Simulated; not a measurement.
# O4Pd2Pb2, PBEsol with spin-orbit coupling: a self-consistent calculation at fixed positions

Program: an electronic-structure code (development build), plane waves with its own PAW datasets. The cell is a known structure type with other elements put in, at an estimated volume. It was generated, and needn't be a real material.

## Input

Lengths are in Å, energies in eV and positions fractional. Keys for the starting density, mixing and convergence are left out.

```yaml
crystal:
  lattice:
    - [0.0, 3.06971, 0.0]
    - [5.720824, -3.06971, 0.0]
    - [-0.759206, 1.534855, -5.619931]
  atoms:
    - { symbol: O, position: [0.278, 0.3805, 0.205] }
    - { symbol: O, position: [0.278, 0.8805, 0.205] }
    - { symbol: O, position: [0.722, 0.1195, 0.795] }
    - { symbol: O, position: [0.722, 0.6195, 0.795] }
    - { symbol: Pd, position: [0.0, 0.0, 0.0], spin: 1, spin_axis: [-0.12923, 0.26125, -0.95658] }
    - { symbol: Pd, position: [0.0, 0.5, 0.0], spin: 1, spin_axis: [-0.12923, 0.26125, -0.95658] }
    - { symbol: Pb, position: [0.5, 0.25, 0.5] }
    - { symbol: Pb, position: [0.5, 0.75, 0.5] }
kpoints:
  mp_grid: { grid: [7, 3, 3], shift: [0.5, 0.5, 0.5] }
magnetization:
  noncollinear: true
  spin_orbit: true
scf:
  occupations: { method: gaussian, width: 0.0249 }
hamiltonian:
  pseudopotentials: { kind: paw_fr }
  xc: pbesol
basis:
  ecutwfc: 420
```

## Result

- Free energy: -39638.1358 eV per cell, -4954.7670 eV per atom (its zero depends on the PAW datasets)
- Energy extrapolated to zero smearing: -39638.1351 eV per cell
- Valence electrons: 88
- k-points at the start of the run: 32
- Spin: spinor wavefunctions
- Total spin moment of the cell: about (0.2, -0.2, -0.2) μB

Electrons near each atom are the smooth valence density's integral over a sphere (radii in Å: O 0.95, Pd 1.40, Pb 1.40). The spheres may overlap, only waves up to 11 Å⁻¹ are summed, and the values aren't ionic charges. The spin moments are the program's own, under a smooth weight round each atom that overlaps its neighbours', so an atom can show some of a neighbour's spin and they needn't add up to the total.

| Atom | Electrons | Spin moment (x, y, z), μB |
|---|---|---|
| O 1 | 5.59 | 0.02, -0.03, -0.02 |
| O 2 | 5.59 | 0.02, -0.03, -0.02 |
| O 3 | 5.59 | 0.02, -0.03, -0.02 |
| O 4 | 5.59 | 0.02, -0.03, -0.02 |
| Pd 5 | 17.48 | 0.05, -0.07, -0.06 |
| Pd 6 | 17.48 | 0.05, -0.07, -0.06 |
| Pb 7 | 12.11 | 0.00, 0.00, 0.00 |
| Pb 8 | 12.11 | 0.00, 0.00, 0.00 |

Long-wave Fourier components of the smooth valence density, as the integral over the cell of the density times exp(-iG·r), in electrons:

| h k l | d, Å | Re | Im |
|---|---|---|---|
| 0 0 1 | 5.620 | 14.8 | 0.00 |
| 0 2 0 | 2.835 | 9.16 | 0.00 |
| 0 0 2 | 2.810 | 21.6 | 0.00 |
| 0 2 -1 | 2.679 | 19.0 | 0.00 |
| 1 0 0 | 2.664 | 5.13 | 0.00 |
| 1 -2 1 | 2.664 | 5.13 | 0.00 |
| 1 0 1 | 2.588 | 17.3 | 0.00 |
| 1 -2 0 | 2.588 | 17.3 | 0.00 |
| 0 2 1 | 2.405 | 44.5 | 0.00 |
| 1 0 -1 | 2.260 | 40.6 | 0.00 |
| 1 -2 2 | 2.260 | 40.6 | 0.00 |
| 0 2 -2 | 2.144 | -0.78 | 0.00 |
| 1 0 2 | 2.127 | 1.90 | 0.00 |
| 1 -2 -1 | 2.127 | 1.91 | 0.00 |

This state isn't known to be the ground state.
